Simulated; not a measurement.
# La2Br4, a composed functional: a self-consistent calculation at fixed positions

Program: an electronic-structure code (development build), plane waves with its own PAW datasets. The cell is strained, with displaced atoms. It was generated, and needn't be a real material.

## Input

Lengths are in Å, energies in eV and positions fractional. Keys for the starting density, mixing and convergence are left out.

```yaml
crystal:
  lattice:
    - [1.972792, 3.514041, -0.014539]
    - [-2.055607, 3.561855, -0.022073]
    - [0.025548, -0.071684, 13.594568]
  atoms:
    - { symbol: La, position: [0.002005, 0.991393, 0.272227] }
    - { symbol: La, position: [0.958408, 0.002216, 0.735875] }
    - { symbol: Br, position: [0.331255, 0.33941, 0.407655] }
    - { symbol: Br, position: [0.488705, 0.673133, 0.911332] }
    - { symbol: Br, position: [0.344542, 0.29712, 0.128435] }
    - { symbol: Br, position: [0.667707, 0.672261, 0.615126] }
kpoints:
  mp_grid: { grid: [4, 3, 1], shift: [0, 0, 0] }
magnetization:
  spin_polarized: false
scf:
  occupations: { method: fermi_dirac }
hamiltonian:
  pseudopotentials: { kind: paw }
  xc: { exchange: pbesol, correlation: pbesol, exx: { coeff: 0.2 } }
basis:
  ecutwfc: 420
```

## Result

The hybrid ran on the mesh above. Its free energy and density were then corrected to a 5×5×2 mesh, by adding the change that a PBEsol run showed between the two meshes.

- Free energy: -23371.9581 eV per cell, -3895.3263 eV per atom (its zero depends on the PAW datasets)
- Valence electrons: 50
- k-points at the start of the run: 7
- Spin: not polarised

Electrons near each atom are the smooth valence density's integral over a sphere (radii in Å: La 1.40, Br 1.40). The spheres may overlap, only waves up to 11 Å⁻¹ are summed, and the values aren't ionic charges.

| Atom | Electrons |
|---|---|
| La 1 | 8.18 |
| La 2 | 8.20 |
| Br 3 | 6.15 |
| Br 4 | 6.04 |
| Br 5 | 6.10 |
| Br 6 | 6.22 |

Long-wave Fourier components of the smooth valence density, as its integral over the cell times exp(-iG·r), in electrons:

| h k l | d, Å | Re | Im |
|---|---|---|---|
| 0 0 1 | 13.594 | -2.59 | -0.48 |
| 0 0 2 | 6.797 | -11.3 | -0.11 |
| 0 0 3 | 4.531 | 3.97 | 0.59 |
| 1 1 0 | 3.537 | 5.85 | 1.32 |
| 0 1 0 | 3.536 | 3.55 | 0.07 |
| 1 0 0 | 3.465 | 0.38 | -2.09 |
| 1 1 -1 | 3.432 | -4.50 | -3.38 |
| 0 1 -1 | 3.429 | 7.15 | 0.63 |
| 0 1 1 | 3.415 | -7.88 | 0.32 |
| 1 1 1 | 3.414 | 8.04 | 1.01 |
| 0 0 4 | 3.398 | -2.85 | 4.09 |
| 1 0 -1 | 3.359 | 4.17 | -1.23 |
| 1 0 1 | 3.356 | -9.41 | -2.77 |
| 1 1 -2 | 3.151 | -8.10 | -5.95 |

This state isn't known to be the ground state.
